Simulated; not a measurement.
# Ag4Be7, a composed functional: a self-consistent calculation at fixed positions

Program: an electronic-structure code (development build), plane waves with its own PAW datasets. The cell is a crystal's, with a point defect. It was generated, and needn't be a real material.

## Input

Lengths are in Å, energies in eV and positions fractional. Keys for the starting density, mixing and convergence are left out.

```yaml
crystal:
  lattice:
    - [-3.03056, 6.421351, 3.276302]
    - [3.146021, 0.053471, 3.284822]
    - [3.101349, 3.196998, 0.098143]
  atoms:
    - { symbol: Ag, position: [0.004946, 0.969742, 0.99803] }
    - { symbol: Ag, position: [0.507245, 0.489148, 0.997992] }
    - { symbol: Ag, position: [0.116419, 0.394556, 0.237736] }
    - { symbol: Ag, position: [0.620625, 0.890928, 0.232306] }
    - { symbol: Be, position: [0.30219, 0.934701, 0.629338] }
    - { symbol: Be, position: [0.809157, 0.416972, 0.61745] }
    - { symbol: Be, position: [0.056092, 0.65755, 0.641711] }
    - { symbol: Be, position: [0.567289, 0.206071, 0.594603] }
    - { symbol: Be, position: [0.823948, 0.433961, 0.129539] }
    - { symbol: Be, position: [0.320347, 0.438433, 0.630624] }
    - { symbol: Be, position: [0.813826, 0.942462, 0.660087] }
kpoints:
  mp_grid: { grid: [3, 5, 5], shift: [0.5, 0.0, 0.5] }
magnetization:
  spin_polarized: false
scf:
  occupations: { method: fermi_dirac }
  lower_state_search: "off"
hamiltonian:
  pseudopotentials: { kind: paw }
  xc: { exchange: pbe, correlation: vwn5 }
basis:
  ecutwfc: 420
```

## Result

- Free energy: -31244.6600 eV per cell, -2840.4236 eV per atom (its zero depends on the PAW datasets)
- Energy extrapolated to zero smearing: -31244.6126 eV per cell
- Valence electrons: 90
- k-points at the start of the run: 38
- Spin: not polarised

Electrons near each atom are the smooth valence density's integral over a sphere (radii in Å: Ag 1.40, Be 1.31). The spheres may overlap, only waves up to 11 Å⁻¹ are summed, and the values aren't ionic charges.

| Atom | Electrons |
|---|---|
| Ag 1 | 18.40 |
| Ag 2 | 18.32 |
| Ag 3 | 18.39 |
| Ag 4 | 18.37 |
| Be 5 | 1.93 |
| Be 6 | 2.23 |
| Be 7 | 2.11 |
| Be 8 | 2.11 |
| Be 9 | 2.27 |
| Be 10 | 1.95 |
| Be 11 | 2.20 |

Long-wave Fourier components of the smooth valence density, as its integral over the cell times exp(-iG·r), in electrons:

| h k l | d, Å | Re | Im |
|---|---|---|---|
| 1 0 0 | 7.302 | 1.11 | 2.19 |
| 0 1 0 | 3.880 | -1.61 | 1.36 |
| 1 0 1 | 3.803 | 1.01 | 0.75 |
| 0 1 1 | 3.801 | -0.35 | 3.09 |
| 1 1 1 | 3.741 | 25.6 | 30.2 |
| 1 -1 0 | 3.661 | 21.6 | 21.6 |
| 2 0 0 | 3.651 | 28.9 | -28.6 |
| 0 0 1 | 3.592 | 27.9 | -24.6 |
| 1 1 0 | 3.231 | 0.07 | 5.01 |
| 2 0 1 | 3.189 | 0.28 | -6.95 |
| 1 -1 -1 | 3.094 | -0.09 | -5.51 |
| 2 1 1 | 2.999 | -0.08 | 1.10 |
| 2 -1 0 | 2.883 | -1.10 | -1.14 |
| 1 0 -1 | 2.847 | -0.53 | 1.02 |

This state isn't known to be the ground state.
